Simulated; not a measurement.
# S8CuFeCr3C, a composed functional: a self-consistent calculation at fixed positions

Program: an electronic-structure code (development build), plane waves with its own PAW datasets. The cell is a crystal's, with a point defect. It was generated, and needn't be a real material.

## Input

Lengths are in Å, energies in eV and positions fractional. Keys for the starting density, mixing and convergence are left out.

```yaml
crystal:
  lattice:
    - [-0.041378, 4.896611, 4.81585]
    - [4.819908, -0.030862, 4.805333]
    - [4.844027, 4.910214, -0.05498]
  atoms:
    - { symbol: S, position: [0.612214, 0.618135, 0.612877] }
    - { symbol: S, position: [0.128658, 0.635937, 0.624156] }
    - { symbol: S, position: [0.633049, 0.609796, 0.163452] }
    - { symbol: S, position: [0.627029, 0.145548, 0.620799] }
    - { symbol: S, position: [0.136232, 0.110007, 0.132536] }
    - { symbol: S, position: [0.598558, 0.131877, 0.133106] }
    - { symbol: S, position: [0.140891, 0.10757, 0.603313] }
    - { symbol: S, position: [0.145837, 0.607696, 0.133632] }
    - { symbol: Cu, position: [0.735761, 0.757046, 0.754157] }
    - { symbol: Fe, position: [0.011434, 0.010529, 0.990003] }
    - { symbol: Cr, position: [0.37573, 0.390528, 0.372843] }
    - { symbol: C, position: [0.8621, 0.380662, 0.377657] }
    - { symbol: Cr, position: [0.386917, 0.380524, 0.869834] }
    - { symbol: Cr, position: [0.375227, 0.863238, 0.360824] }
kpoints:
  mp_grid: { grid: [3, 3, 3], shift: [0.5, 0.5, 0.0] }
magnetization:
  spin_polarized: false
scf:
  occupations: { method: fermi_dirac }
  lower_state_search: "off"
hamiltonian:
  pseudopotentials: { kind: paw }
  xc: { exchange: r2scan, correlation: pbesol }
basis:
  ecutwfc: 500
```

## Result

- Free energy: -28805.6275 eV per cell, -2057.5448 eV per atom (its zero depends on the PAW datasets)
- Energy extrapolated to zero smearing: -28805.3859 eV per cell
- Valence electrons: 129
- k-points at the start of the run: 14
- Spin: not polarised

Electrons near each atom are the smooth valence density's integral over a sphere (radii in Å: S 1.32, Cu 1.40, Fe 1.40, Cr 1.40, C 1.06). The spheres may overlap, only waves up to 11 Å⁻¹ are summed, and the values aren't ionic charges.

| Atom | Electrons |
|---|---|
| S 1 | 5.45 |
| S 2 | 5.51 |
| S 3 | 5.52 |
| S 4 | 5.45 |
| S 5 | 5.54 |
| S 6 | 5.49 |
| S 7 | 5.41 |
| S 8 | 5.42 |
| Cu 9 | 18.87 |
| Fe 10 | 16.02 |
| Cr 11 | 13.45 |
| C 12 | 3.17 |
| Cr 13 | 13.51 |
| Cr 14 | 13.78 |

Long-wave Fourier components of the smooth valence density, as its integral over the cell times exp(-iG·r), in electrons:

| h k l | d, Å | Re | Im |
|---|---|---|---|
| 0 0 1 | 5.659 | 2.10 | 4.72 |
| 1 0 0 | 5.638 | -13.4 | -8.11 |
| 0 1 0 | 5.621 | 1.74 | 6.89 |
| 1 1 1 | 5.574 | -0.36 | -6.64 |
| 1 0 1 | 4.919 | -4.45 | 7.30 |
| 0 1 1 | 4.852 | -0.23 | -7.46 |
| 1 1 0 | 4.838 | 1.71 | 5.76 |
| 0 1 -1 | 3.465 | 20.0 | -3.04 |
| 1 -1 0 | 3.461 | 35.1 | 1.03 |
| 1 0 -1 | 3.449 | 35.3 | -1.00 |
| 1 1 2 | 3.448 | 20.1 | 2.40 |
| 2 1 1 | 3.433 | 34.8 | -2.07 |
| 1 2 1 | 3.403 | 20.1 | -4.00 |
| 1 0 2 | 2.966 | 30.8 | -30.9 |

This state isn't known to be the ground state.
